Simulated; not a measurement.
# Mn2Sb2Br6, r2SCAN: a self-consistent calculation at fixed positions

Program: an electronic-structure code (development build), plane waves with its own PAW datasets. The cell is a known structure type with other elements put in, then strained and with its atoms displaced. It was generated, and needn't be a real material.

## Input

Lengths are in Å, energies in eV and positions fractional. Keys for the starting density, mixing and convergence are left out.

```yaml
crystal:
  lattice:
    - [0.035019, 4.186662, 0.033271]
    - [6.771243, -2.035728, 0.008705]
    - [0.140939, -0.081277, -10.309716]
  atoms:
    - { symbol: Mn, position: [0.962853, 0.012501, 0.494227] }
    - { symbol: Sb, position: [0.254278, 0.578463, 0.774071] }
    - { symbol: Sb, position: [0.792925, 0.439318, 0.225171] }
    - { symbol: Br, position: [0.845963, 0.853086, 0.738552] }
    - { symbol: Br, position: [0.950106, 0.108176, 0.265112] }
    - { symbol: Br, position: [0.316124, 0.740081, 0.407059] }
    - { symbol: Br, position: [0.608396, 0.252968, 0.604383] }
    - { symbol: Br, position: [0.308558, 0.705905, 0.064744] }
    - { symbol: Br, position: [0.672268, 0.282107, 0.951479] }
    - { symbol: Mn, position: [0.939665, 0.987172, 0.962337] }
kpoints:
  mp_grid: { grid: [5, 3, 2], shift: [0.0, 0.0, 0.5] }
magnetization:
  spin_polarized: false
scf:
  occupations: { method: cold, width: 0.141 }
  lower_state_search: "off"
hamiltonian:
  pseudopotentials: { kind: paw }
  xc: r2scan
basis:
  ecutwfc: 500
```

## Result

- Free energy: -37558.3530 eV per cell, -3755.8353 eV per atom (its zero depends on the PAW datasets)
- Energy extrapolated to zero smearing: -37558.3666 eV per cell
- Valence electrons: 102
- k-points at the start of the run: 15
- Spin: not polarised

Electrons near each atom are the smooth valence density's integral over a sphere (radii in Å: Mn 1.40, Sb 1.40, Br 1.40). The spheres may overlap, only waves up to 11 Å⁻¹ are summed, and the values aren't ionic charges.

| Atom | Electrons |
|---|---|
| Mn 1 | 13.92 |
| Sb 2 | 12.79 |
| Sb 3 | 12.79 |
| Br 4 | 6.11 |
| Br 5 | 6.11 |
| Br 6 | 6.01 |
| Br 7 | 6.02 |
| Br 8 | 6.02 |
| Br 9 | 6.02 |
| Mn 10 | 13.93 |

Long-wave Fourier components of the smooth valence density, as its integral over the cell times exp(-iG·r), in electrons:

| h k l | d, Å | Re | Im |
|---|---|---|---|
| 0 0 1 | 10.309 | 4.33 | 2.63 |
| 0 1 0 | 6.788 | 8.44 | 2.18 |
| 0 1 1 | 5.696 | -14.7 | 4.41 |
| 0 1 -1 | 5.643 | 1.80 | -0.86 |
| 0 0 2 | 5.155 | 2.64 | 5.98 |
| 0 1 2 | 4.125 | 28.8 | 5.31 |
| 0 1 -2 | 4.085 | 38.5 | -8.97 |
| 1 0 0 | 4.019 | 22.9 | 9.95 |
| 1 -1 0 | 3.981 | 4.78 | 10.5 |
| 1 0 -1 | 3.760 | -11.1 | 5.45 |
| 1 -1 -1 | 3.736 | 6.79 | -5.90 |
| 1 0 1 | 3.729 | 10.7 | -1.13 |
| 1 -1 1 | 3.691 | -13.3 | 6.60 |
| 0 0 3 | 3.436 | -4.23 | 5.38 |

This state isn't known to be the ground state.
